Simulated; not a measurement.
# Ba2FeMoO6, a composed functional: a self-consistent calculation at fixed positions

Program: an electronic-structure code (development build), plane waves with its own PAW datasets. The cell is strained, with displaced atoms. It was generated, and needn't be a real material.

## Input

Lengths are in Å, energies in eV and positions fractional. Keys for the starting density, mixing and convergence are left out.

```yaml
crystal:
  lattice:
    - [0.006994, 3.893574, 3.920574]
    - [3.940232, 0.009862, 3.917705]
    - [3.953818, 3.904291, -0.003724]
  atoms:
    - { symbol: Ba, position: [0.269012, 0.244245, 0.247235] }
    - { symbol: Ba, position: [0.75308, 0.748676, 0.740064] }
    - { symbol: Fe, position: [0.505109, 0.501761, 0.501588] }
    - { symbol: Mo, position: [0.000877, 0.010176, 0.994828] }
    - { symbol: O, position: [0.756283, 0.241681, 0.235108] }
    - { symbol: O, position: [0.261387, 0.761574, 0.239442] }
    - { symbol: O, position: [0.250666, 0.751112, 0.769519] }
    - { symbol: O, position: [0.756653, 0.234898, 0.767329] }
    - { symbol: O, position: [0.237829, 0.259294, 0.745198] }
    - { symbol: O, position: [0.753624, 0.759548, 0.241207] }
kpoints:
  mp_grid: { grid: [4, 4, 4], shift: [0.5, 0.5, 0.0] }
magnetization:
  spin_polarized: false
scf:
  occupations: { method: fermi_dirac }
  lower_state_search: "off"
hamiltonian:
  pseudopotentials: { kind: paw }
  xc:
    exchange: { pbe: { weight: 1.0, kappa: 1.056, mu: 0.1457 } }
    correlation: pbesol
basis:
  ecutwfc: 420
```

## Result

- Free energy: -24535.6976 eV per cell, -2453.5698 eV per atom (its zero depends on the PAW datasets)
- Energy extrapolated to zero smearing: -24535.6741 eV per cell
- Valence electrons: 86
- k-points at the start of the run: 32
- Spin: not polarised

Electrons near each atom are the smooth valence density's integral over a sphere (radii in Å: Ba 1.40, Fe 1.40, Mo 1.40, O 0.95). The spheres may overlap, only waves up to 11 Å⁻¹ are summed, and the values aren't ionic charges.

| Atom | Electrons |
|---|---|
| Ba 1 | 7.49 |
| Ba 2 | 7.49 |
| Fe 3 | 16.21 |
| Mo 4 | 14.06 |
| O 5 | 5.76 |
| O 6 | 5.72 |
| O 7 | 5.73 |
| O 8 | 5.78 |
| O 9 | 5.74 |
| O 10 | 5.73 |

Long-wave Fourier components of the smooth valence density, as its integral over the cell times exp(-iG·r), in electrons:

| h k l | d, Å | Re | Im |
|---|---|---|---|
| 0 0 1 | 4.536 | -1.26 | 0.39 |
| 1 1 1 | 4.531 | -0.93 | 0.33 |
| 1 0 0 | 4.520 | -3.25 | 0.41 |
| 0 1 0 | 4.516 | -1.85 | -0.43 |
| 0 1 1 | 3.943 | 22.2 | -1.58 |
| 1 1 0 | 3.921 | 22.0 | -0.85 |
| 1 0 1 | 3.894 | 22.1 | 1.15 |
| 1 0 -1 | 2.783 | 15.2 | -1.25 |
| 1 2 1 | 2.778 | 15.1 | -1.45 |
| 1 1 2 | 2.778 | 15.4 | 0.91 |
| 1 -1 0 | 2.764 | 15.0 | 1.34 |
| 0 1 -1 | 2.763 | 15.2 | 0.12 |
| 2 1 1 | 2.763 | 15.0 | -1.22 |
| 0 1 2 | 2.379 | -4.92 | 0.32 |

This state isn't known to be the ground state.
